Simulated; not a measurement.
# Br2Pd2F8, r2SCAN: a self-consistent calculation at fixed positions

Program: an electronic-structure code (development build), plane waves with its own PAW datasets. The cell is a known structure type with other elements put in, at an estimated volume. It was generated, and needn't be a real material.

## Input

Lengths are in Å, energies in eV and positions fractional. Keys for the starting density, mixing and convergence are left out.

```yaml
crystal:
  lattice:
    - [0.0, 5.670969, 0.0]
    - [5.670969, 0.0, 0.0]
    - [2.835485, 2.835485, -5.161274]
  atoms:
    - { symbol: Br, position: [0.5, 0.0, 0.0] }
    - { symbol: Br, position: [0.0, 0.5, 0.0] }
    - { symbol: Pd, position: [0.25, 0.25, 0.5] }
    - { symbol: Pd, position: [0.75, 0.75, 0.5] }
    - { symbol: F, position: [0.7667, 0.2667, 0.7668] }
    - { symbol: F, position: [0.2667, 0.4665, 0.7668] }
    - { symbol: F, position: [0.4665, 0.9665, 0.7668] }
    - { symbol: F, position: [0.9665, 0.7667, 0.7668] }
    - { symbol: F, position: [0.7333, 0.5335, 0.2332] }
    - { symbol: F, position: [0.2333, 0.7333, 0.2332] }
    - { symbol: F, position: [0.0335, 0.2333, 0.2332] }
    - { symbol: F, position: [0.5335, 0.0335, 0.2332] }
kpoints:
  mp_grid: { grid: [4, 4, 4], shift: [0.0, 0.0, 0.0] }
magnetization:
  spin_polarized: false
scf:
  occupations: { method: fermi_dirac }
  lower_state_search: "off"
hamiltonian:
  pseudopotentials: { kind: paw }
  xc: r2scan
basis:
  ecutwfc: 500
```

## Result

- Free energy: -26015.8453 eV per cell, -2167.9871 eV per atom (its zero depends on the PAW datasets)
- Energy extrapolated to zero smearing: -26015.6262 eV per cell
- Valence electrons: 106
- k-points at the start of the run: 13
- Spin: not polarised

Electrons near each atom are the smooth valence density's integral over a sphere (radii in Å: Br 1.40, Pd 1.40, F 0.96). The spheres may overlap, only waves up to 11 Å⁻¹ are summed, and the values aren't ionic charges.

| Atom | Electrons |
|---|---|
| Br 1 | 8.85 |
| Br 2 | 8.85 |
| Pd 3 | 16.80 |
| Pd 4 | 16.80 |
| F 5 | 6.84 |
| F 6 | 6.84 |
| F 7 | 6.84 |
| F 8 | 6.84 |
| F 9 | 6.84 |
| F 10 | 6.84 |
| F 11 | 6.84 |
| F 12 | 6.84 |

Long-wave Fourier components of the smooth valence density, as its integral over the cell times exp(-iG·r), in electrons:

| h k l | d, Å | Re | Im |
|---|---|---|---|
| 0 0 1 | 5.161 | -15.4 | 0.00 |
| 1 1 1 | 4.010 | 3.26 | 0.00 |
| 1 -1 0 | 4.010 | 3.26 | 0.00 |
| 1 1 2 | 3.167 | -31.6 | 0.00 |
| 1 -1 1 | 3.167 | -31.6 | 0.00 |
| 1 -1 -1 | 3.167 | -31.6 | 0.00 |
| 1 1 0 | 3.167 | -31.6 | 0.00 |
| 0 2 1 | 2.836 | 13.7 | 0.00 |
| 2 0 1 | 2.836 | 13.7 | 0.00 |
| 0 0 2 | 2.581 | -14.2 | 0.00 |
| 0 2 0 | 2.485 | -17.9 | 0.00 |
| 0 2 2 | 2.485 | -17.9 | 0.00 |
| 2 0 0 | 2.485 | -17.9 | 0.00 |
| 2 0 2 | 2.485 | -17.9 | 0.00 |

This state isn't known to be the ground state.
